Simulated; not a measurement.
# O10Na5Tl5, a composed functional: a self-consistent calculation at fixed positions

Program: an electronic-structure code (development build), plane waves with its own PAW datasets. The cell is a slab in vacuum. It was generated, and needn't be a real material.

## Input

Lengths are in Å, energies in eV and positions fractional. Keys for the starting density, mixing and convergence are left out.

```yaml
crystal:
  lattice:
    - [6.051548, 0.0, 0.0]
    - [-0.929508, 5.545449, 0.0]
    - [0.0, 0.0, 24.58475388]
  atoms:
    - { symbol: O, position: [0.169387, 0.243405, 0.34574273] }
    - { symbol: O, position: [0.713916, 0.366996, 0.40533987] }
    - { symbol: O, position: [0.283025, 0.452756, 0.46381752] }
    - { symbol: O, position: [0.785079, 0.565125, 0.53363797] }
    - { symbol: O, position: [0.248927, 0.668115, 0.59748512] }
    - { symbol: O, position: [0.487981, 0.815268, 0.36694105] }
    - { symbol: O, position: [0.002612, 0.924596, 0.43526049] }
    - { symbol: O, position: [0.513225, 0.95809, 0.49983996] }
    - { symbol: O, position: [0.015385, 0.107682, 0.56732928] }
    - { symbol: O, position: [0.578137, 0.254349, 0.62164341] }
    - { symbol: Na, position: [0.098474, 0.63813, 0.38338822] }
    - { symbol: Na, position: [0.634526, 0.680533, 0.45726145] }
    - { symbol: Na, position: [0.130839, 0.771907, 0.51974258] }
    - { symbol: Na, position: [0.709038, 0.932124, 0.57552781] }
    - { symbol: Na, position: [0.188101, 0.031125, 0.65425727] }
    - { symbol: Tl, position: [0.809461, 0.019615, 0.34771497] }
    - { symbol: Tl, position: [0.371805, 0.200241, 0.42650344] }
    - { symbol: Tl, position: [0.876261, 0.25993, 0.4874577] }
    - { symbol: Tl, position: [0.396368, 0.339841, 0.53932674] }
    - { symbol: Tl, position: [0.939902, 0.504696, 0.61561192] }
kpoints:
  mp_grid: { grid: [3, 3, 1], shift: [0.5, 0.0, 0.0] }
magnetization:
  spin_polarized: false
scf:
  occupations: { method: fermi_dirac }
  lower_state_search: "off"
hamiltonian:
  pseudopotentials: { kind: paw }
  xc: { exchange: r2scan, correlation: pbesol }
efield:
  axis: 3
  dipole_correction: true
  amplitude: -0.201
basis:
  ecutwfc: 500
```

## Result

- Free energy: -70503.6293 eV per cell, -3525.1815 eV per atom (its zero depends on the PAW datasets)
- Energy extrapolated to zero smearing: -70503.5328 eV per cell
- Valence electrons: 170
- k-points at the start of the run: 5
- Spin: not polarised

Electrons near each atom are the smooth valence density's integral over a sphere (radii in Å: O 0.95, Na 1.40, Tl 1.40). The spheres may overlap, only waves up to 11 Å⁻¹ are summed, and the values aren't ionic charges.

| Atom | Electrons |
|---|---|
| O 1 | 5.43 |
| O 2 | 5.57 |
| O 3 | 5.81 |
| O 4 | 5.66 |
| O 5 | 5.60 |
| O 6 | 5.46 |
| O 7 | 5.55 |
| O 8 | 5.56 |
| O 9 | 5.60 |
| O 10 | 5.47 |
| Na 11 | 8.33 |
| Na 12 | 8.68 |
| Na 13 | 8.59 |
| Na 14 | 8.72 |
| Na 15 | 8.18 |
| Tl 16 | 11.11 |
| Tl 17 | 11.59 |
| Tl 18 | 11.17 |
| Tl 19 | 11.18 |
| Tl 20 | 11.36 |

Long-wave Fourier components of the smooth valence density, as its integral over the cell times exp(-iG·r), in electrons:

| h k l | d, Å | Re | Im |
|---|---|---|---|
| 0 0 1 | 24.585 | -141 | -6.54 |
| 0 0 2 | 12.292 | 73.4 | 6.48 |
| 0 0 3 | 8.195 | -7.77 | 0.13 |
| 0 0 4 | 6.146 | -23.5 | -6.88 |
| 1 0 0 | 5.968 | 9.52 | -0.06 |
| 1 0 1 | 5.800 | -1.63 | 2.16 |
| 1 0 -1 | 5.800 | -8.81 | -3.90 |
| 0 1 0 | 5.545 | 4.58 | -11.3 |
| 0 1 1 | 5.410 | 0.15 | 3.20 |
| 0 1 -1 | 5.410 | -0.01 | 13.9 |
| 1 0 2 | 5.369 | -6.27 | -2.94 |
| 1 0 -2 | 5.369 | -1.80 | 8.50 |
| 0 1 2 | 5.055 | -8.77 | 3.26 |
| 0 1 -2 | 5.055 | -9.06 | -9.02 |

This state isn't known to be the ground state.
